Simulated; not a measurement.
# IAuEuSi2, a composed functional: a self-consistent calculation at fixed positions

Program: an electronic-structure code (development build), plane waves with its own PAW datasets. The cell is a crystal's, with a point defect. It was generated, and needn't be a real material.

## Input

Lengths are in Å, energies in eV and positions fractional. Keys for the starting density, mixing and convergence are left out.

```yaml
crystal:
  lattice:
    - [-0.061975, 4.702196, -0.020678]
    - [4.68987, -0.061975, -0.01421]
    - [2.330453, 2.344129, -5.473941]
  atoms:
    - { symbol: I, position: [0.756884, 0.18226, 0.486298] }
    - { symbol: Au, position: [0.167874, 0.722338, 0.500943] }
    - { symbol: Eu, position: [0.932905, 0.983595, 0.030643] }
    - { symbol: Si, position: [0.377785, 0.436162, 0.242624] }
    - { symbol: Si, position: [0.570476, 0.581708, 0.828157] }
kpoints:
  mp_grid: { grid: [4, 4, 4], shift: [0.0, 0.0, 0.5] }
magnetization:
  spin_polarized: false
scf:
  occupations: { method: fermi_dirac }
  lower_state_search: standard
hamiltonian:
  pseudopotentials: { kind: paw }
  xc: { exchange: r2scan, correlation: pbesol }
basis:
  ecutwfc: 500
```

## Result

- Free energy: -30780.7540 eV per cell, -6156.1508 eV per atom (its zero depends on the PAW datasets)
- Energy extrapolated to zero smearing: -30780.6759 eV per cell
- Valence electrons: 61
- k-points at the start of the run: 32
- Spin: not polarised

Electrons near each atom are the smooth valence density's integral over a sphere (radii in Å: I 1.40, Au 1.40, Eu 1.40, Si 1.40). The spheres may overlap, only waves up to 11 Å⁻¹ are summed, and the values aren't ionic charges.

| Atom | Electrons |
|---|---|
| I 1 | 15.20 |
| Au 2 | 17.91 |
| Eu 3 | 14.64 |
| Si 4 | 3.42 |
| Si 5 | 3.28 |

Long-wave Fourier components of the smooth valence density, as its integral over the cell times exp(-iG·r), in electrons:

| h k l | d, Å | Re | Im |
|---|---|---|---|
| 0 0 1 | 5.456 | -15.4 | -4.08 |
| 1 0 1 | 4.331 | 1.90 | 3.19 |
| 0 1 1 | 4.318 | 5.70 | -3.91 |
| 1 0 0 | 4.303 | 15.5 | 4.35 |
| 0 1 0 | 4.298 | 11.0 | 4.52 |
| 1 -1 0 | 3.364 | -9.27 | 4.63 |
| 1 1 1 | 3.277 | -7.18 | -9.86 |
| 1 0 2 | 2.889 | 14.2 | -0.09 |
| 0 1 2 | 2.883 | 13.3 | 0.14 |
| 1 -1 1 | 2.866 | 29.6 | 1.21 |
| 0 1 -1 | 2.865 | 7.87 | 1.04 |
| 1 0 -1 | 2.865 | 1.15 | 5.69 |
| 1 -1 -1 | 2.861 | 27.1 | 3.33 |
| 1 1 2 | 2.822 | 25.8 | 13.2 |

This state isn't known to be the ground state.
